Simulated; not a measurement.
# TaTi3, HSE06: a self-consistent calculation at fixed positions

Program: an electronic-structure code (development build), plane waves with its own PAW datasets. The cell is a known structure type with other elements put in, at an estimated volume. It was generated, and needn't be a real material.

## Input

Lengths are in Å, energies in eV and positions fractional. Keys for the starting density, mixing and convergence are left out.

```yaml
crystal:
  lattice:
    - [0.0, 3.636851, 0.0]
    - [3.636851, 0.0, 0.0]
    - [1.818426, 1.818426, -4.209997]
  atoms:
    - { symbol: Ta, position: [0.0, 0.0, 0.0], spin: 0.0 }
    - { symbol: Ti, position: [0.5, 0.5, 0.0], spin: 1.0 }
    - { symbol: Ti, position: [0.25, 0.75, 0.5], spin: 1.0 }
    - { symbol: Ti, position: [0.75, 0.25, 0.5], spin: 1.0 }
kpoints:
  mp_grid: { grid: [5, 5, 4], shift: [0, 0, 0] }
magnetization:
  spin_polarized: true
scf:
  occupations: { method: gaussian, width: 0.0197 }
hamiltonian:
  pseudopotentials: { kind: paw }
  xc: hse06
basis:
  ecutwfc: 420
```

## Result

- Free energy: -17427.4496 eV per cell, -4356.8624 eV per atom (its zero depends on the PAW datasets)
- Energy extrapolated to zero smearing: -17427.4495 eV per cell
- Valence electrons: 49
- k-points at the start of the run: 33
- Spin: collinear
- Total spin moment of the cell: about 1.0 μB

Electrons near each atom are the smooth valence density's integral over a sphere (radii in Å: Ta 1.40, Ti 1.40). The spheres may overlap, only waves up to 11 Å⁻¹ are summed, and the values aren't ionic charges. The spin moments are the program's own, from other spheres that don't overlap.

| Atom | Electrons | Spin moment, μB |
|---|---|---|
| Ta 1 | 11.80 | -0.15 |
| Ti 2 | 11.61 | -0.15 |
| Ti 3 | 11.50 | 0.51 |
| Ti 4 | 11.50 | 0.51 |

Long-wave Fourier components of the smooth valence density, as its integral over the cell times exp(-iG·r), in electrons:

| h k l | d, Å | Re | Im |
|---|---|---|---|
| 0 0 1 | 4.210 | -0.04 | 0.00 |
| 0 1 0 | 3.339 | -0.50 | 0.00 |
| 1 0 0 | 3.339 | -0.50 | 0.00 |
| 0 1 1 | 3.339 | -0.50 | 0.00 |
| 1 0 1 | 3.339 | -0.50 | 0.00 |
| 1 1 1 | 2.572 | -1.02 | 0.00 |
| 1 -1 0 | 2.572 | -1.00 | 0.00 |
| 0 1 -1 | 2.222 | -1.23 | 0.00 |
| 1 0 -1 | 2.222 | -1.23 | 0.00 |
| 0 1 2 | 2.222 | -1.23 | 0.00 |
| 1 0 2 | 2.222 | -1.23 | 0.00 |
| 1 1 0 | 2.195 | 20.1 | 0.00 |
| 1 -1 1 | 2.195 | 20.1 | 0.00 |
| 1 -1 -1 | 2.195 | 20.1 | 0.00 |

This state isn't known to be the ground state.
